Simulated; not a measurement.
# Ge2Cd2Ba, PBE0: a self-consistent calculation at fixed positions

Program: an electronic-structure code (development build), plane waves with its own PAW datasets. The cell is strained, with displaced atoms. It was generated, and needn't be a real material.

## Input

Lengths are in Å, energies in eV and positions fractional. Keys for the starting density, mixing and convergence are left out.

```yaml
crystal:
  lattice:
    - [0.005765, 4.544677, -0.010778]
    - [4.689627, 0.005765, 0.07215]
    - [2.259475, 2.288399, -5.585043]
  atoms:
    - { symbol: Ge, position: [0.387982, 0.393125, 0.220046] }
    - { symbol: Ge, position: [0.621928, 0.60388, 0.763459] }
    - { symbol: Cd, position: [0.751571, 0.260268, 0.495101] }
    - { symbol: Cd, position: [0.234884, 0.765093, 0.489536] }
    - { symbol: Ba, position: [0.998355, 0.998141, 0.001059] }
kpoints:
  mp_grid: { grid: [3, 3, 2], shift: [0, 0, 0] }
magnetization:
  spin_polarized: false
scf:
  occupations: { method: fermi_dirac }
hamiltonian:
  pseudopotentials: { kind: paw }
  xc: pbe0
basis:
  ecutwfc: 420
```

## Result

The hybrid ran on the mesh above. Its free energy and density were then corrected to a 4×4×3 mesh, by adding the change that a PBE run showed between the two meshes.

- Free energy: -31061.6907 eV per cell, -6212.3381 eV per atom (its zero depends on the PAW datasets)
- Valence electrons: 78
- k-points at the start of the run: 10
- Spin: not polarised

Electrons near each atom are the smooth valence density's integral over a sphere (radii in Å: Ge 1.40, Cd 1.40, Ba 1.40). The spheres may overlap, only waves up to 11 Å⁻¹ are summed, and the values aren't ionic charges.

| Atom | Electrons |
|---|---|
| Ge 1 | 12.96 |
| Ge 2 | 12.97 |
| Cd 3 | 18.84 |
| Cd 4 | 18.81 |
| Ba 5 | 7.37 |

Long-wave Fourier components of the smooth valence density, as its integral over the cell times exp(-iG·r), in electrons:

| h k l | d, Å | Re | Im |
|---|---|---|---|
| 0 0 1 | 5.614 | -24.7 | -1.57 |
| 0 1 0 | 4.375 | -12.0 | -0.14 |
| 0 1 1 | 4.279 | -10.7 | -0.98 |
| 1 0 1 | 4.220 | -14.2 | -0.55 |
| 1 0 0 | 4.206 | -9.73 | 0.65 |
| 1 1 1 | 3.267 | -4.30 | 0.35 |
| 1 -1 0 | 3.259 | -4.11 | -4.28 |
| 0 1 -1 | 2.970 | 12.2 | -0.24 |
| 1 0 2 | 2.896 | 15.6 | 1.05 |
| 1 0 -1 | 2.882 | 12.9 | -0.83 |
| 0 1 2 | 2.881 | 13.9 | 1.26 |
| 1 -1 1 | 2.849 | 32.5 | 4.42 |
| 1 1 0 | 2.846 | 32.2 | -0.97 |
| 0 0 2 | 2.807 | 10.5 | 0.56 |

This state isn't known to be the ground state.
